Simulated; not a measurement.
# S8O6, r2SCAN: a self-consistent calculation at fixed positions

Program: an electronic-structure code (development build), plane waves with its own PAW datasets. The cell is a known structure type with other elements put in, at an estimated volume. It was generated, and needn't be a real material.

## Input

Lengths are in Å, energies in eV and positions fractional. Keys for the starting density, mixing and convergence are left out.

```yaml
crystal:
  lattice:
    - [-3.682903, 3.682903, 3.682903]
    - [3.682903, -3.682903, 3.682903]
    - [3.682903, 3.682903, -3.682903]
  atoms:
    - { symbol: S, position: [0.166, 0.166, 0.166] }
    - { symbol: S, position: [0.834, 0.5, 0.0] }
    - { symbol: S, position: [0.5, 0.0, 0.334] }
    - { symbol: S, position: [0.0, 0.834, 0.5] }
    - { symbol: S, position: [0.334, 0.5, 0.0] }
    - { symbol: S, position: [0.666, 0.666, 0.666] }
    - { symbol: S, position: [0.0, 0.334, 0.5] }
    - { symbol: S, position: [0.5, 0.0, 0.834] }
    - { symbol: O, position: [0.25, 0.625, 0.375] }
    - { symbol: O, position: [0.375, 0.25, 0.625] }
    - { symbol: O, position: [0.75, 0.875, 0.125] }
    - { symbol: O, position: [0.125, 0.75, 0.875] }
    - { symbol: O, position: [0.625, 0.375, 0.25] }
    - { symbol: O, position: [0.875, 0.125, 0.75] }
kpoints:
  mp_grid: { grid: [4, 4, 4], shift: [0.5, 0.5, 0.5] }
magnetization:
  spin_polarized: false
scf:
  occupations: { method: fermi_dirac }
  lower_state_search: "off"
hamiltonian:
  pseudopotentials: { kind: paw }
  xc: r2scan
basis:
  ecutwfc: 500
```

## Result

- Free energy: -10620.5720 eV per cell, -758.6123 eV per atom (its zero depends on the PAW datasets)
- Energy extrapolated to zero smearing: -10620.3745 eV per cell
- Valence electrons: 84
- k-points at the start of the run: 6
- Spin: not polarised

Electrons near each atom are the smooth valence density's integral over a sphere (radii in Å: S 1.32, O 0.95). The spheres may overlap, only waves up to 11 Å⁻¹ are summed, and the values aren't ionic charges.

| Atom | Electrons |
|---|---|
| S 1 | 4.73 |
| S 2 | 4.73 |
| S 3 | 4.73 |
| S 4 | 4.73 |
| S 5 | 4.73 |
| S 6 | 4.73 |
| S 7 | 4.73 |
| S 8 | 4.73 |
| O 9 | 5.30 |
| O 10 | 5.30 |
| O 11 | 5.30 |
| O 12 | 5.30 |
| O 13 | 5.30 |
| O 14 | 5.30 |

Long-wave Fourier components of the smooth valence density, as its integral over the cell times exp(-iG·r), in electrons:

| h k l | d, Å | Re | Im |
|---|---|---|---|
| 0 1 1 | 3.007 | 1.45 | 8.09 |
| 0 1 -2 | 3.007 | 1.45 | 8.09 |
| 0 2 -1 | 3.007 | -1.45 | 8.09 |
| 1 0 1 | 3.007 | 1.45 | 8.09 |
| 1 0 -2 | 3.007 | -1.45 | -8.09 |
| 1 1 0 | 3.007 | 1.45 | 8.09 |
| 1 1 -2 | 3.007 | -1.45 | -8.09 |
| 1 -2 0 | 3.007 | 1.45 | 8.09 |
| 1 -2 1 | 3.007 | -1.45 | -8.09 |
| 2 0 -1 | 3.007 | 1.45 | -8.09 |
| 2 -1 0 | 3.007 | -1.45 | 8.09 |
| 2 -1 -1 | 3.007 | -1.45 | 8.09 |
| 0 0 2 | 2.604 | -4.18 | 0.00 |
| 0 2 0 | 2.604 | -4.18 | 0.00 |

This state isn't known to be the ground state.
